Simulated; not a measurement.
# SrYb2NiO5, r2SCAN +U: a self-consistent calculation at fixed positions

Program: an electronic-structure code (development build), plane waves with its own PAW datasets. The cell is a slab in vacuum. It was generated, and needn't be a real material.

## Input

Lengths are in Å, energies in eV and positions fractional. Keys for the starting density, mixing and convergence are left out.

```yaml
crystal:
  lattice:
    - [6.319118, 0.0, 0.0]
    - [1.016562, -3.534317, 0.0]
    - [0.0, 0.0, 21.69648593]
  atoms:
    - { symbol: Sr, position: [0.258611, 0.375352, 0.50369192] }
    - { symbol: Yb, position: [0.700459, 0.657665, 0.43744293] }
    - { symbol: Yb, position: [0.79569, 0.101664, 0.58082224] }
    - { symbol: Ni, position: [0.016066, 0.996366, 0.39176851] }
    - { symbol: O, position: [0.883143, 0.078885, 0.48245696] }
    - { symbol: O, position: [0.136823, 0.954161, 0.60823149] }
    - { symbol: O, position: [0.604795, 0.660242, 0.52962624] }
    - { symbol: O, position: [0.367577, 0.806955, 0.41155616] }
    - { symbol: O, position: [0.019876, 0.497629, 0.39265899] }
kpoints:
  mp_grid: { grid: [3, 5, 1], shift: [0.5, 0.5, 0.0] }
magnetization:
  spin_polarized: false
scf:
  occupations: { method: fermi_dirac }
hamiltonian:
  pseudopotentials: { kind: paw }
  xc: r2scan
  hubbard:
    projectors: all-electron-ortho-atomic
    sites:
      - { species: Ni, l: d, u_eff: 2.28 }
      - { species: Yb, l: f, u_eff: 6.63 }
efield:
  axis: 3
  dipole_correction: true
basis:
  ecutwfc: 500
```

## Result

- Free energy: -39854.6883 eV per cell, -4428.2987 eV per atom (its zero depends on the PAW datasets)
- Energy extrapolated to zero smearing: -39854.5062 eV per cell
- Valence electrons: 106
- k-points at the start of the run: 8
- Spin: not polarised

Electrons near each atom are the smooth valence density's integral over a sphere (radii in Å: Sr 1.40, Yb 1.40, Ni 1.38, O 0.95). The spheres may overlap, only waves up to 11 Å⁻¹ are summed, and the values aren't ionic charges.

| Atom | Electrons |
|---|---|
| Sr 1 | 7.94 |
| Yb 2 | 22.44 |
| Yb 3 | 22.21 |
| Ni 4 | 17.93 |
| O 5 | 5.66 |
| O 6 | 5.47 |
| O 7 | 5.67 |
| O 8 | 5.57 |
| O 9 | 5.74 |

Eigenvalues of the Hubbard occupation matrices (for one spin):

- Yb 2 4f: 0.76 0.99 0.99 0.99 1.00 1.00 1.00
- Yb 3 4f: 0.89 0.98 0.99 0.99 1.00 1.00 1.00
- Ni 4 3d: 0.40 0.89 0.98 0.98 0.99

Long-wave Fourier components of the smooth valence density, as its integral over the cell times exp(-iG·r), in electrons:

| h k l | d, Å | Re | Im |
|---|---|---|---|
| 0 0 1 | 21.697 | -92.6 | -11.2 |
| 0 0 2 | 10.848 | 57.8 | 17.8 |
| 0 0 3 | 7.232 | -14.9 | -17.5 |
| 1 0 0 | 6.073 | 20.8 | 28.9 |
| 1 0 1 | 5.848 | -18.4 | -32.1 |
| 1 0 -1 | 5.848 | -12.3 | -21.7 |
| 0 0 4 | 5.424 | -21.0 | 11.2 |
| 1 0 2 | 5.299 | 6.47 | 27.9 |
| 1 0 -2 | 5.299 | -2.96 | 13.8 |
| 1 0 3 | 4.651 | 8.94 | -15.6 |
| 1 0 -3 | 4.651 | 17.0 | -7.07 |
| 0 0 5 | 4.339 | 39.6 | -2.73 |
| 1 0 4 | 4.045 | -20.8 | -2.27 |
| 1 0 -4 | 4.045 | -22.5 | 1.37 |

This state isn't known to be the ground state.
